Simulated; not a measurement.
# O3La, HSE06: a self-consistent calculation at fixed positions

Program: an electronic-structure code (development build), plane waves with its own PAW datasets. The cell is a crystal's, with a point defect. It was generated, and needn't be a real material.

## Input

Lengths are in Å, energies in eV and positions fractional. Keys for the starting density, mixing and convergence are left out.

```yaml
crystal:
  lattice:
    - [3.948928, -0.140663, -0.153484]
    - [-0.140663, 4.080789, 0.039139]
    - [-0.153484, 0.039139, 3.864698]
  atoms:
    - { symbol: O, position: [0.508974, 0.473001, 0.013696] }
    - { symbol: O, position: [0.02171, 0.513044, 0.509147] }
    - { symbol: O, position: [0.512761, 0.027074, 0.521843] }
    - { symbol: La, position: [0.003257, 0.967591, 0.98088] }
kpoints:
  mp_grid: { grid: [3, 3, 3], shift: [0, 0, 0] }
magnetization:
  spin_polarized: false
scf:
  occupations: { method: fermi_dirac }
hamiltonian:
  pseudopotentials: { kind: paw }
  xc: hse06
basis:
  ecutwfc: 420
```

## Result

The hybrid ran on the mesh above. Its free energy and density were then corrected to a 5×5×5 mesh, by adding the change that a PBE run showed between the two meshes.

- Free energy: -7951.3589 eV per cell, -1987.8397 eV per atom (its zero depends on the PAW datasets)
- Valence electrons: 29
- k-points at the start of the run: 14
- Spin: not polarised

Electrons near each atom are the smooth valence density's integral over a sphere (radii in Å: O 0.95, La 1.40). The spheres may overlap, only waves up to 11 Å⁻¹ are summed, and the values aren't ionic charges.

| Atom | Electrons |
|---|---|
| O 1 | 5.31 |
| O 2 | 5.34 |
| O 3 | 5.37 |
| La 4 | 7.93 |

Long-wave Fourier components of the smooth valence density, as its integral over the cell times exp(-iG·r), in electrons:

| h k l | d, Å | Re | Im |
|---|---|---|---|
| 0 1 0 | 4.073 | 0.72 | -0.11 |
| 1 0 0 | 3.933 | 0.64 | -0.12 |
| 0 0 1 | 3.856 | 0.55 | 1.23 |
| 1 -1 0 | 2.932 | -0.74 | -1.97 |
| 1 0 -1 | 2.866 | -0.57 | -0.07 |
| 0 1 1 | 2.822 | -0.70 | 1.47 |
| 0 1 -1 | 2.778 | -0.67 | -0.76 |
| 1 1 0 | 2.736 | -0.78 | 3.01 |
| 1 0 1 | 2.652 | -0.99 | 0.82 |
| 1 -1 -1 | 2.415 | 13.2 | -0.55 |
| 1 1 -1 | 2.279 | 12.4 | -0.12 |
| 1 -1 1 | 2.260 | 12.2 | -1.85 |
| 1 1 1 | 2.187 | 11.4 | -1.48 |
| 0 2 0 | 2.036 | 9.94 | 0.03 |

This state isn't known to be the ground state.
